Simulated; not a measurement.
# SCu2, HSE06: a self-consistent calculation at fixed positions

Program: an electronic-structure code (development build), plane waves with its own PAW datasets. The cell is a known structure type with other elements put in, at an estimated volume. It was generated, and needn't be a real material.

## Input

Lengths are in Å, energies in eV and positions fractional. Keys for the starting density, mixing and convergence are left out.

```yaml
crystal:
  lattice:
    - [0.0, 3.21796716, 3.21796716]
    - [3.21796716, 0.0, 3.21796716]
    - [3.21796716, 3.21796716, 0.0]
  atoms:
    - { symbol: S, position: [0.0, 0.0, 0.0] }
    - { symbol: Cu, position: [0.25, 0.25, 0.25], spin: 1.0 }
    - { symbol: Cu, position: [0.75, 0.75, 0.75], spin: 1.0 }
kpoints:
  mp_grid: { grid: [3, 3, 3], shift: [0, 0, 0] }
magnetization:
  spin_polarized: true
scf:
  occupations: { method: fermi_dirac }
hamiltonian:
  pseudopotentials: { kind: paw }
  xc: hse06
basis:
  ecutwfc: 420
```

## Result

The hybrid ran on the mesh above. Its free energy and density were then corrected to a 5×5×5 mesh, by adding the change that a PBE run showed between the two meshes.

- Free energy: -14150.0679 eV per cell, -4716.6893 eV per atom (its zero depends on the PAW datasets)
- Valence electrons: 44
- k-points at the start of the run: 4
- Spin: collinear, with every site's spin moment under 0.01 μB

Electrons near each atom are the smooth valence density's integral over a sphere (radii in Å: S 1.32, Cu 1.40). The spheres may overlap, only waves up to 11 Å⁻¹ are summed, and the values aren't ionic charges.

| Atom | Electrons |
|---|---|
| S 1 | 5.10 |
| Cu 2 | 17.98 |
| Cu 3 | 17.98 |

Long-wave Fourier components of the smooth valence density, as its integral over the cell times exp(-iG·r), in electrons:

| h k l | d, Å | Re | Im |
|---|---|---|---|
| 0 0 1 | 3.716 | 3.52 | 0.00 |
| 0 1 0 | 3.716 | 3.52 | 0.00 |
| 1 0 0 | 3.716 | 3.52 | 0.00 |
| 1 1 1 | 3.716 | 3.52 | 0.00 |
| 0 1 1 | 3.218 | -27.2 | 0.00 |
| 1 0 1 | 3.218 | -27.2 | 0.00 |
| 1 1 0 | 3.218 | -27.2 | 0.00 |
| 0 1 -1 | 2.275 | 26.6 | 0.00 |
| 1 0 -1 | 2.275 | 26.6 | 0.00 |
| 1 1 2 | 2.275 | 26.6 | 0.00 |
| 1 2 1 | 2.275 | 26.6 | 0.00 |
| 1 -1 0 | 2.275 | 26.6 | 0.00 |
| 2 1 1 | 2.275 | 26.6 | 0.00 |
| 0 1 2 | 1.940 | 0.60 | 0.00 |

This state isn't known to be the ground state.
